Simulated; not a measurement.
# N3O6CdCs, a composed functional: a self-consistent calculation at fixed positions

Program: an electronic-structure code (development build), plane waves with its own PAW datasets. The cell matches entry 1531096 of the Crystallography Open Database, at 0.997 times its volume per atom.

## Input

Lengths are in Å, energies in eV and positions fractional. Keys for the starting density, mixing and convergence are left out.

```yaml
crystal:
  lattice:
    - [3.86069922, 2.22897261, 3.13530427]
    - [-3.86069922, 2.22897261, 3.13530427]
    - [0.0, -4.4579552, 3.13530427]
  atoms:
    - { symbol: "N", position: [0.0395, 0.0897, 0.4851] }
    - { symbol: "N", position: [0.4851, 0.0395, 0.0897] }
    - { symbol: "N", position: [0.0897, 0.4851, 0.0395] }
    - { symbol: O, position: [0.8699, 0.0041, 0.6095] }
    - { symbol: O, position: [0.6095, 0.8699, 0.0041] }
    - { symbol: O, position: [0.0041, 0.6095, 0.8699] }
    - { symbol: Cd, position: [0.0194, 0.0193, 0.0194] }
    - { symbol: O, position: [0.2497, 0.0769, 0.5715] }
    - { symbol: O, position: [0.5715, 0.2497, 0.0769] }
    - { symbol: O, position: [0.0769, 0.5715, 0.2497] }
    - { symbol: Cs, position: [0.5553, 0.5552, 0.5553] }
kpoints:
  mp_grid: { grid: [4, 4, 4], shift: [0.0, 0.0, 0.0] }
magnetization:
  spin_polarized: false
scf:
  occupations: { method: fermi_dirac, width: 0.031 }
  lower_state_search: "off"
hamiltonian:
  pseudopotentials: { kind: paw }
  xc: { exchange: { pbe: 0.12, slater: 0.88 }, correlation: pbesol }
basis:
  ecutwfc: 420
```

## Result

- Free energy: -17984.7120 eV per cell, -1634.9738 eV per atom (its zero depends on the PAW datasets)
- Energy extrapolated to zero smearing: -17984.7120 eV per cell
- Valence electrons: 80
- k-points at the start of the run: 36
- Spin: not polarised

Electrons near each atom are the smooth valence density's integral over a sphere (radii in Å: N 1.02, O 0.95, Cd 1.40, Cs 1.40). The spheres may overlap, only waves up to 11 Å⁻¹ are summed, and the values aren't ionic charges.

| Atom | Electrons |
|---|---|
| N 1 | 6.08 |
| N 2 | 6.08 |
| N 3 | 6.08 |
| O 4 | 5.94 |
| O 5 | 5.94 |
| O 6 | 5.94 |
| Cd 7 | 18.56 |
| O 8 | 5.92 |
| O 9 | 5.92 |
| O 10 | 5.92 |
| Cs 11 | 6.66 |

Long-wave Fourier components of the smooth valence density, as its integral over the cell times exp(-iG·r), in electrons:

| h k l | d, Å | Re | Im |
|---|---|---|---|
| 0 0 1 | 5.450 | 19.7 | -2.10 |
| 1 0 0 | 5.450 | 19.7 | -2.10 |
| 0 1 0 | 5.450 | 19.7 | -2.09 |
| 1 0 -1 | 3.861 | 11.4 | 0.91 |
| 0 1 -1 | 3.861 | 11.4 | -0.90 |
| 1 -1 0 | 3.861 | 11.4 | -0.92 |
| 1 0 1 | 3.847 | 5.64 | 3.07 |
| 0 1 1 | 3.847 | 5.64 | 3.08 |
| 1 1 0 | 3.847 | 5.64 | 3.08 |
| 1 -1 1 | 3.150 | -5.71 | 6.84 |
| 1 -1 -1 | 3.150 | -5.71 | -6.85 |
| 1 1 -1 | 3.150 | -5.71 | 6.85 |
| 1 1 1 | 3.135 | 1.41 | 10.5 |
| 0 0 2 | 2.725 | 25.7 | -14.4 |

This state isn't known to be the ground state.
